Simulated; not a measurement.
# FeO3La, revPBE0: a self-consistent calculation at fixed positions

Program: an electronic-structure code (development build), plane waves with its own PAW datasets. The cell is strained, with displaced atoms. It was generated, and needn't be a real material.

## Input

Lengths are in Å, energies in eV and positions fractional. Keys for the starting density, mixing and convergence are left out.

```yaml
crystal:
  lattice:
    - [3.776777, 0.11922, -0.07192]
    - [0.11922, 4.043666, 0.089704]
    - [-0.07192, 0.089704, 3.942843]
  atoms:
    - { symbol: Fe, position: [0.521642, 0.497251, 0.504862], spin: 4.0 }
    - { symbol: O, position: [0.482354, 0.478864, 0.949102] }
    - { symbol: O, position: [0.95432, 0.474591, 0.509223] }
    - { symbol: O, position: [0.506684, 0.021808, 0.390409] }
    - { symbol: La, position: [0.082879, 0.974699, 0.00443] }
kpoints:
  mp_grid: { grid: [5, 5, 5], shift: [0, 0, 0] }
magnetization:
  spin_polarized: true
scf:
  occupations: { method: fermi_dirac }
hamiltonian:
  pseudopotentials: { kind: paw }
  xc: revpbe0
basis:
  ecutwfc: 420
```

## Result

- Free energy: -12448.6237 eV per cell, -2489.7247 eV per atom (its zero depends on the PAW datasets)
- Energy extrapolated to zero smearing: -12448.6237 eV per cell
- Valence electrons: 45
- k-points at the start of the run: 63
- Spin: collinear
- Total spin moment of the cell: about 5.0 μB

Electrons near each atom are the smooth valence density's integral over a sphere (radii in Å: Fe 1.40, O 0.95, La 1.40). The spheres may overlap, only waves up to 11 Å⁻¹ are summed, and the values aren't ionic charges. The spin moments are the program's own, from other spheres that don't overlap.

| Atom | Electrons | Spin moment, μB |
|---|---|---|
| Fe 1 | 17.06 | 3.53 |
| O 2 | 5.83 | 0.22 |
| O 3 | 5.90 | 0.26 |
| O 4 | 5.79 | 0.18 |
| La 5 | 8.19 | 0.01 |

Long-wave Fourier components of the smooth valence density, as its integral over the cell times exp(-iG·r), in electrons:

| h k l | d, Å | Re | Im |
|---|---|---|---|
| 0 1 0 | 4.035 | -12.1 | -1.53 |
| 0 0 1 | 3.938 | -11.1 | -1.16 |
| 1 0 0 | 3.769 | -12.9 | 0.03 |
| 0 1 1 | 2.886 | 11.3 | -3.54 |
| 1 1 0 | 2.844 | 10.1 | -2.67 |
| 1 0 -1 | 2.778 | 8.59 | -6.28 |
| 0 1 -1 | 2.754 | 11.1 | 6.09 |
| 1 -1 0 | 2.673 | 8.68 | -4.65 |
| 1 0 1 | 2.671 | 8.49 | -3.61 |
| 1 1 1 | 2.309 | 2.49 | 5.76 |
| 1 1 -1 | 2.302 | 2.02 | -1.22 |
| 1 -1 -1 | 2.274 | 2.44 | -2.76 |
| 1 -1 1 | 2.153 | 1.59 | 4.10 |
| 0 2 0 | 2.017 | 18.8 | 1.68 |

This state isn't known to be the ground state. A hybrid can settle in a wrong state on a partly filled d or f shell, so these values are doubtful.
